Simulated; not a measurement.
# Cu6As2, PBE: a self-consistent calculation at fixed positions

Program: an electronic-structure code (development build), plane waves with its own PAW datasets. The cell is a known structure type with other elements put in, at an estimated volume. It was generated, and needn't be a real material.

## Input

Lengths are in Å, energies in eV and positions fractional. Keys for the starting density, mixing and convergence are left out.

```yaml
crystal:
  lattice:
    - [4.193325, 0.0, 0.0]
    - [-2.096663, 3.63153, 0.0]
    - [0.0, 0.0, 7.363938]
  atoms:
    - { symbol: Cu, position: [0.0, 0.0, 0.2] }
    - { symbol: Cu, position: [0.0, 0.0, 0.8] }
    - { symbol: As, position: [0.3333, 0.6667, 0.29] }
    - { symbol: As, position: [0.6667, 0.3333, 0.71] }
    - { symbol: Cu, position: [0.3333, 0.6667, 0.58] }
    - { symbol: Cu, position: [0.6667, 0.3333, 0.42] }
    - { symbol: Cu, position: [0.3333, 0.6667, 0.96] }
    - { symbol: Cu, position: [0.6667, 0.3333, 0.04] }
kpoints:
  mp_grid: { grid: [5, 5, 3], shift: [0.0, 0.0, 0.5] }
magnetization:
  spin_polarized: false
scf:
  occupations: { method: cold, width: 0.2136 }
  lower_state_search: "off"
hamiltonian:
  pseudopotentials: { kind: paw }
  xc: pbe
basis:
  ecutwfc: 420
```

## Result

- Free energy: -49461.7776 eV per cell, -6182.7222 eV per atom (its zero depends on the PAW datasets)
- Energy extrapolated to zero smearing: -49461.7736 eV per cell
- Valence electrons: 144
- k-points at the start of the run: 24
- Spin: not polarised

Electrons near each atom are the smooth valence density's integral over a sphere (radii in Å: Cu 1.40, As 1.40). The spheres may overlap, only waves up to 11 Å⁻¹ are summed, and the values aren't ionic charges.

| Atom | Electrons |
|---|---|
| Cu 1 | 18.58 |
| Cu 2 | 18.58 |
| As 3 | 14.57 |
| As 4 | 14.57 |
| Cu 5 | 18.83 |
| Cu 6 | 18.83 |
| Cu 7 | 18.65 |
| Cu 8 | 18.65 |

Long-wave Fourier components of the smooth valence density, as the integral over the cell of the density times exp(-iG·r), in electrons:

| h k l | d, Å | Re | Im |
|---|---|---|---|
| 0 0 1 | 7.364 | 7.60 | 0.00 |
| 0 0 2 | 3.682 | -0.64 | 0.00 |
| 0 1 0 | 3.631 | -11.2 | 0.00 |
| 1 0 0 | 3.631 | -11.2 | 0.00 |
| 1 -1 0 | 3.631 | -11.2 | 0.00 |
| 0 1 1 | 3.257 | 9.26 | 0.00 |
| 0 1 -1 | 3.257 | 11.9 | 0.00 |
| 1 0 1 | 3.257 | 11.9 | 0.00 |
| 1 0 -1 | 3.257 | 9.26 | 0.00 |
| 1 -1 1 | 3.257 | 9.26 | 0.00 |
| 1 -1 -1 | 3.257 | 11.9 | 0.00 |
| 0 1 2 | 2.586 | -32.1 | 0.00 |
| 0 1 -2 | 2.586 | -34.0 | 0.00 |
| 1 0 2 | 2.586 | -34.0 | 0.00 |

This state isn't known to be the ground state.
